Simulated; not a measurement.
# CoSi2Cr2, a composed functional: a self-consistent calculation at fixed positions

Program: an electronic-structure code (development build), plane waves with its own PAW datasets. The cell is a known structure type with other elements put in, at an estimated volume. It was generated, and needn't be a real material.

## Input

Lengths are in Å, energies in eV and positions fractional. Keys for the starting density, mixing and convergence are left out.

```yaml
crystal:
  lattice:
    - [0.0, 3.674341, 0.0]
    - [3.674341, 0.0, 0.0]
    - [1.83717, 1.83717, -4.742349]
  atoms:
    - { symbol: Co, position: [0.0, 0.0, 0.0], spin: 3.0 }
    - { symbol: Si, position: [0.38, 0.38, 0.24] }
    - { symbol: Si, position: [0.62, 0.62, 0.76] }
    - { symbol: Cr, position: [0.75, 0.25, 0.5], spin: 3.0 }
    - { symbol: Cr, position: [0.25, 0.75, 0.5], spin: 3.0 }
kpoints:
  mp_grid: { grid: [3, 3, 2], shift: [0, 0, 0] }
magnetization:
  spin_polarized: true
scf:
  occupations: { method: fermi_dirac, width: 0.1098 }
  lower_state_search: full
hamiltonian:
  pseudopotentials: { kind: paw }
  xc: { preset: r2scan0, exx: 0.261 }
basis:
  ecutwfc: 500
```

## Result

The hybrid ran on the mesh above. Its free energy and density were then corrected to a 5×5×4 mesh, by adding the change that an r2SCAN run showed between the two meshes.

- Free energy: -13165.1671 eV per cell, -2633.0334 eV per atom (its zero depends on the PAW datasets)
- Valence electrons: 53
- Spin: collinear
- Total spin moment of the cell: about 7.2 μB

Electrons near each atom are the smooth valence density's integral over a sphere (radii in Å: Co 1.39, Si 1.40, Cr 1.40). The spheres may overlap, only waves up to 11 Å⁻¹ are summed, and the values aren't ionic charges. The spin moments are the program's own, from other spheres that don't overlap.

| Atom | Electrons | Spin moment, μB |
|---|---|---|
| Co 1 | 16.11 | 2.36 |
| Si 2 | 4.34 | -0.10 |
| Si 3 | 4.34 | -0.10 |
| Cr 4 | 14.27 | 2.33 |
| Cr 5 | 14.27 | 2.33 |

Long-wave Fourier components of the smooth valence density, as its integral over the cell times exp(-iG·r), in electrons:

| h k l | d, Å | Re | Im |
|---|---|---|---|
| 0 0 1 | 4.742 | -8.58 | 0.00 |
| 0 1 0 | 3.426 | 11.1 | 0.00 |
| 0 1 1 | 3.426 | 11.1 | 0.00 |
| 1 0 0 | 3.426 | 11.1 | 0.00 |
| 1 0 1 | 3.426 | 11.1 | 0.00 |
| 1 1 1 | 2.598 | -4.04 | 0.00 |
| 1 -1 0 | 2.598 | -4.03 | 0.00 |
| 0 1 2 | 2.397 | 11.6 | 0.00 |
| 0 1 -1 | 2.397 | 11.6 | 0.00 |
| 1 0 2 | 2.397 | 11.6 | 0.00 |
| 1 0 -1 | 2.397 | 11.6 | 0.00 |
| 0 0 2 | 2.371 | 25.7 | 0.00 |
| 1 1 0 | 2.279 | 25.7 | 0.00 |
| 1 -1 1 | 2.279 | 25.7 | 0.00 |

This state isn't known to be the ground state.
